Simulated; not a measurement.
# Sm2Pd4Ga4, PBE: a self-consistent calculation at fixed positions

Program: an electronic-structure code (development build), plane waves with its own PAW datasets. The cell matches entry 4312427 of the Crystallography Open Database, at 0.976 times its volume per atom.

## Input

Lengths are in Å, energies in eV and positions fractional. Keys for the starting density, mixing and convergence are left out.

```yaml
crystal:
  lattice:
    - [0.0, 4.18337039, 0.0]
    - [2.0916852, -2.0916852, 5.16547537]
    - [-4.18337039, 0.0, 10.33095074]
  atoms:
    - { symbol: Sm, position: [0.0, 0.0, 0.0] }
    - { symbol: Sm, position: [0.5, 0.0, 0.5] }
    - { symbol: Pd, position: [0.125, 0.25, 0.625] }
    - { symbol: Pd, position: [0.625, 0.25, 0.125] }
    - { symbol: Pd, position: [0.375, 0.75, 0.875] }
    - { symbol: Pd, position: [0.875, 0.75, 0.375] }
    - { symbol: Ga, position: [0.1907, 0.3814, 0.1907] }
    - { symbol: Ga, position: [0.6907, 0.3814, 0.6907] }
    - { symbol: Ga, position: [0.3093, 0.6186, 0.3093] }
    - { symbol: Ga, position: [0.8093, 0.6186, 0.8093] }
kpoints:
  mp_grid: { grid: [5, 5, 3], shift: [0.0, 0.5, 0.5] }
magnetization:
  spin_polarized: true
scf:
  occupations: { method: cold, width: 0.2375 }
hamiltonian:
  pseudopotentials: { kind: paw }
  xc: pbe
basis:
  ecutwfc: 420
```

## Result

- Free energy: -59519.5280 eV per cell, -5951.9528 eV per atom (its zero depends on the PAW datasets)
- Energy extrapolated to zero smearing: -59519.5235 eV per cell
- Valence electrons: 156
- k-points at the start of the run: 24
- Spin: collinear
- Total spin moment of the cell: about 11.8 μB

Electrons near each atom are the smooth valence density's integral over a sphere (radii in Å: Sm 1.40, Pd 1.40, Ga 1.40). The spheres may overlap, only waves up to 11 Å⁻¹ are summed, and the values aren't ionic charges. The spin moments are the program's own, from other spheres that don't overlap.

| Atom | Electrons | Spin moment, μB |
|---|---|---|
| Sm 1 | 13.76 | 5.58 |
| Sm 2 | 13.76 | 5.58 |
| Pd 3 | 17.50 | 0.03 |
| Pd 4 | 17.50 | 0.03 |
| Pd 5 | 17.50 | 0.03 |
| Pd 6 | 17.50 | 0.03 |
| Ga 7 | 12.45 | 0.00 |
| Ga 8 | 12.45 | 0.00 |
| Ga 9 | 12.45 | 0.00 |
| Ga 10 | 12.45 | 0.00 |

Long-wave Fourier components of the smooth valence density, as its integral over the cell times exp(-iG·r), in electrons:

| h k l | d, Å | Re | Im |
|---|---|---|---|
| 0 1 2 | 5.165 | -32.8 | 0.00 |
| 0 1 0 | 3.877 | -8.74 | 0.00 |
| 0 0 2 | 3.877 | -8.75 | 0.00 |
| 1 0 1 | 3.877 | -8.74 | 0.00 |
| 1 -1 -1 | 3.877 | -8.74 | 0.00 |
| 1 0 -1 | 2.958 | 7.14 | 0.00 |
| 1 -1 1 | 2.958 | 7.14 | 0.00 |
| 0 2 2 | 2.659 | 36.2 | 0.00 |
| 0 1 4 | 2.659 | 36.2 | 0.00 |
| 1 1 3 | 2.659 | 36.2 | 0.00 |
| 1 -2 -3 | 2.659 | 36.2 | 0.00 |
| 0 2 4 | 2.583 | 22.5 | 0.00 |
| 1 1 1 | 2.567 | 57.8 | 0.00 |
| 1 -2 -1 | 2.567 | 57.8 | 0.00 |

This state isn't known to be the ground state. An open f shell has many self-consistent states, and a run often ends in a higher one.
